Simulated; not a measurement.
# Sr2H2Ge2Ga2, a composed functional: a self-consistent calculation at fixed positions

Program: an electronic-structure code (development build), plane waves with its own PAW datasets. The cell is a known structure type with other elements put in, at an estimated volume, with no exact symmetry. It was generated, and needn't be a real material.

## Input

Lengths are in Å, energies in eV and positions fractional. Keys for the starting density, mixing and convergence are left out.

```yaml
crystal:
  lattice:
    - [4.22559911, -0.12635226, -4.92570841]
    - [-2.09128111, 3.65006659, 0.11125829]
    - [4.12808, 0.11974385, 4.84284862]
  atoms:
    - { symbol: Sr, position: [0.004859, 0.977413, 0.990396] }
    - { symbol: Sr, position: [0.511654, 0.993174, 0.499631] }
    - { symbol: H, position: [0.375397, 0.317431, 0.282106] }
    - { symbol: H, position: [0.880008, 0.353395, 0.79569] }
    - { symbol: Ge, position: [0.456479, 0.666432, 0.877388] }
    - { symbol: Ge, position: [0.947333, 0.684368, 0.375106] }
    - { symbol: Ga, position: [0.060095, 0.364598, 0.61685] }
    - { symbol: Ga, position: [0.539118, 0.298554, 0.105708] }
kpoints:
  mp_grid: { grid: [3, 5, 3], shift: [0.5, 0.5, 0.0] }
magnetization:
  spin_polarized: false
scf:
  occupations: { method: fermi_dirac, width: 0.1391 }
  lower_state_search: "off"
hamiltonian:
  pseudopotentials: { kind: paw }
  xc:
    exchange: { pbe: { weight: 1.0, kappa: 0.697, mu: 0.1852 } }
    correlation: lyp
basis:
  ecutwfc: 420
```

## Result

- Free energy: -23164.5006 eV per cell, -2895.5626 eV per atom (its zero depends on the PAW datasets)
- Energy extrapolated to zero smearing: -23164.4983 eV per cell
- Valence electrons: 76
- k-points at the start of the run: 23
- Spin: not polarised

Electrons near each atom are the smooth valence density's integral over a sphere (radii in Å: Sr 1.40, H 0.66, Ge 1.40, Ga 1.40). The spheres may overlap, only waves up to 11 Å⁻¹ are summed, and the values aren't ionic charges.

| Atom | Electrons |
|---|---|
| Sr 1 | 8.12 |
| Sr 2 | 8.08 |
| H 3 | 0.71 |
| H 4 | 0.71 |
| Ge 5 | 13.17 |
| Ge 6 | 13.10 |
| Ga 7 | 12.30 |
| Ga 8 | 12.34 |

Long-wave Fourier components of the smooth valence density, as its integral over the cell times exp(-iG·r), in electrons:

| h k l | d, Å | Re | Im |
|---|---|---|---|
| 0 0 1 | 5.838 | 0.70 | 0.93 |
| 1 0 0 | 5.796 | -0.61 | -0.44 |
| 1 0 -1 | 4.879 | -26.2 | 0.50 |
| 1 -1 0 | 3.936 | -1.08 | -1.41 |
| 0 1 -1 | 3.787 | 2.13 | 1.43 |
| 0 1 0 | 3.645 | -8.97 | 1.87 |
| 1 -1 1 | 3.625 | -11.5 | -2.55 |
| 1 0 1 | 3.622 | -10.3 | -1.01 |
| 1 -1 -1 | 2.993 | 38.9 | 0.03 |
| 1 0 -2 | 2.976 | 0.26 | -0.24 |
| 2 -1 0 | 2.970 | 12.2 | -3.63 |
| 2 0 -1 | 2.959 | -0.26 | 0.94 |
| 0 0 2 | 2.919 | 10.9 | 2.77 |
| 2 0 0 | 2.898 | 38.9 | 0.93 |

This state isn't known to be the ground state.
